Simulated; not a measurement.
# Ta2P4, r2SCAN: a self-consistent calculation at fixed positions

Program: an electronic-structure code (development build), plane waves with its own PAW datasets. The cell is a known structure type with other elements put in, then strained and with its atoms displaced. It was generated, and needn't be a real material.

## Input

Lengths are in Å, energies in eV and positions fractional. Keys for the starting density, mixing and convergence are left out.

```yaml
crystal:
  lattice:
    - [-0.102795, 3.950159, 3.948701]
    - [3.654666, 0.046747, 3.799158]
    - [3.728359, 3.87431, -0.026946]
  atoms:
    - { symbol: Ta, position: [0.009313, 0.035403, 0.980001] }
    - { symbol: Ta, position: [0.233791, 0.274407, 0.254682] }
    - { symbol: P, position: [0.611176, 0.606475, 0.66147] }
    - { symbol: P, position: [0.160119, 0.566629, 0.671575] }
    - { symbol: P, position: [0.59, 0.632787, 0.126646] }
    - { symbol: P, position: [0.62761, 0.110311, 0.646238] }
kpoints:
  mp_grid: { grid: [4, 4, 4], shift: [0.5, 0.5, 0.5] }
magnetization:
  spin_polarized: false
scf:
  occupations: { method: fermi_dirac }
  lower_state_search: "off"
hamiltonian:
  pseudopotentials: { kind: paw }
  xc: r2scan
basis:
  ecutwfc: 500
```

## Result

- Free energy: -22919.9077 eV per cell, -3819.9846 eV per atom (its zero depends on the PAW datasets)
- Energy extrapolated to zero smearing: -22919.8387 eV per cell
- Valence electrons: 46
- k-points at the start of the run: 32
- Spin: not polarised

Electrons near each atom are the smooth valence density's integral over a sphere (radii in Å: Ta 1.40, P 1.39). The spheres may overlap, only waves up to 11 Å⁻¹ are summed, and the values aren't ionic charges.

| Atom | Electrons |
|---|---|
| Ta 1 | 10.76 |
| Ta 2 | 10.74 |
| P 3 | 4.36 |
| P 4 | 4.39 |
| P 5 | 4.32 |
| P 6 | 4.33 |

Long-wave Fourier components of the smooth valence density, as its integral over the cell times exp(-iG·r), in electrons:

| h k l | d, Å | Re | Im |
|---|---|---|---|
| 1 0 0 | 4.557 | 4.71 | -6.54 |
| 0 0 1 | 4.442 | 6.04 | -2.42 |
| 1 1 1 | 4.395 | 5.46 | 3.45 |
| 0 1 0 | 4.327 | 2.58 | -7.51 |
| 1 0 1 | 3.887 | -0.01 | -0.39 |
| 1 1 0 | 3.883 | 0.07 | -1.86 |
| 0 1 1 | 3.740 | 0.26 | 0.70 |
| 2 1 1 | 2.791 | 11.6 | -0.31 |
| 1 0 -1 | 2.758 | 11.4 | -0.23 |
| 0 1 -1 | 2.705 | 10.4 | -1.71 |
| 1 -1 0 | 2.704 | 11.2 | 3.61 |
| 1 1 2 | 2.686 | 11.0 | -1.42 |
| 1 2 1 | 2.634 | 10.2 | -3.08 |
| 2 1 0 | 2.387 | 4.97 | 4.51 |

This state isn't known to be the ground state.
